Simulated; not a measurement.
# YRu3Se2, r2SCAN: a self-consistent calculation at fixed positions

Program: an electronic-structure code (development build), plane waves with its own PAW datasets. The cell is a known structure type with other elements put in, at an estimated volume. It was generated, and needn't be a real material.

## Input

Lengths are in Å, energies in eV and positions fractional. Keys for the starting density, mixing and convergence are left out.

```yaml
crystal:
  lattice:
    - [6.3109, 0.0, 0.0]
    - [-3.15545, 5.4654, 0.0]
    - [0.0, 0.0, 3.456926]
  atoms:
    - { symbol: "Y", position: [0.0, 0.0, 0.0] }
    - { symbol: Ru, position: [0.5, 0.0, 0.5] }
    - { symbol: Ru, position: [0.5, 0.5, 0.5] }
    - { symbol: Ru, position: [0.0, 0.5, 0.5] }
    - { symbol: Se, position: [0.3333, 0.6667, 0.0] }
    - { symbol: Se, position: [0.6666, 0.3333, 0.0] }
kpoints:
  mp_grid: { grid: [4, 4, 5], shift: [0.0, 0.0, 0.5] }
magnetization:
  spin_polarized: false
scf:
  occupations: { method: fermi_dirac }
  lower_state_search: "off"
hamiltonian:
  pseudopotentials: { kind: paw }
  xc: r2scan
basis:
  ecutwfc: 500
```

## Result

- Free energy: -32488.1322 eV per cell, -5414.6887 eV per atom (its zero depends on the PAW datasets)
- Energy extrapolated to zero smearing: -32488.0470 eV per cell
- Valence electrons: 91
- k-points at the start of the run: 21
- Spin: not polarised

Electrons near each atom are the smooth valence density's integral over a sphere (radii in Å: Y 1.40, Ru 1.40, Se 1.40). The spheres may overlap, only waves up to 11 Å⁻¹ are summed, and the values aren't ionic charges.

| Atom | Electrons |
|---|---|
| Y 1 | 8.61 |
| Ru 2 | 15.15 |
| Ru 3 | 15.15 |
| Ru 4 | 15.15 |
| Se 5 | 15.45 |
| Se 6 | 15.45 |

Long-wave Fourier components of the smooth valence density, as its integral over the cell times exp(-iG·r), in electrons:

| h k l | d, Å | Re | Im |
|---|---|---|---|
| 0 1 0 | 5.465 | -19.2 | 0.00 |
| 1 0 0 | 5.465 | -19.2 | 0.00 |
| 1 -1 0 | 5.465 | -19.2 | 0.00 |
| 0 0 1 | 3.457 | -3.33 | 0.00 |
| 1 1 0 | 3.155 | 17.5 | 0.01 |
| 1 -2 0 | 3.155 | 17.5 | 0.01 |
| 2 -1 0 | 3.155 | 17.5 | 0.01 |
| 0 1 1 | 2.922 | 3.67 | 0.00 |
| 0 1 -1 | 2.922 | 3.67 | 0.00 |
| 1 0 1 | 2.922 | 3.66 | 0.00 |
| 1 0 -1 | 2.922 | 3.66 | 0.00 |
| 1 -1 1 | 2.922 | 3.66 | 0.00 |
| 1 -1 -1 | 2.922 | 3.66 | 0.00 |
| 0 2 0 | 2.733 | 20.9 | 0.00 |

This state isn't known to be the ground state.
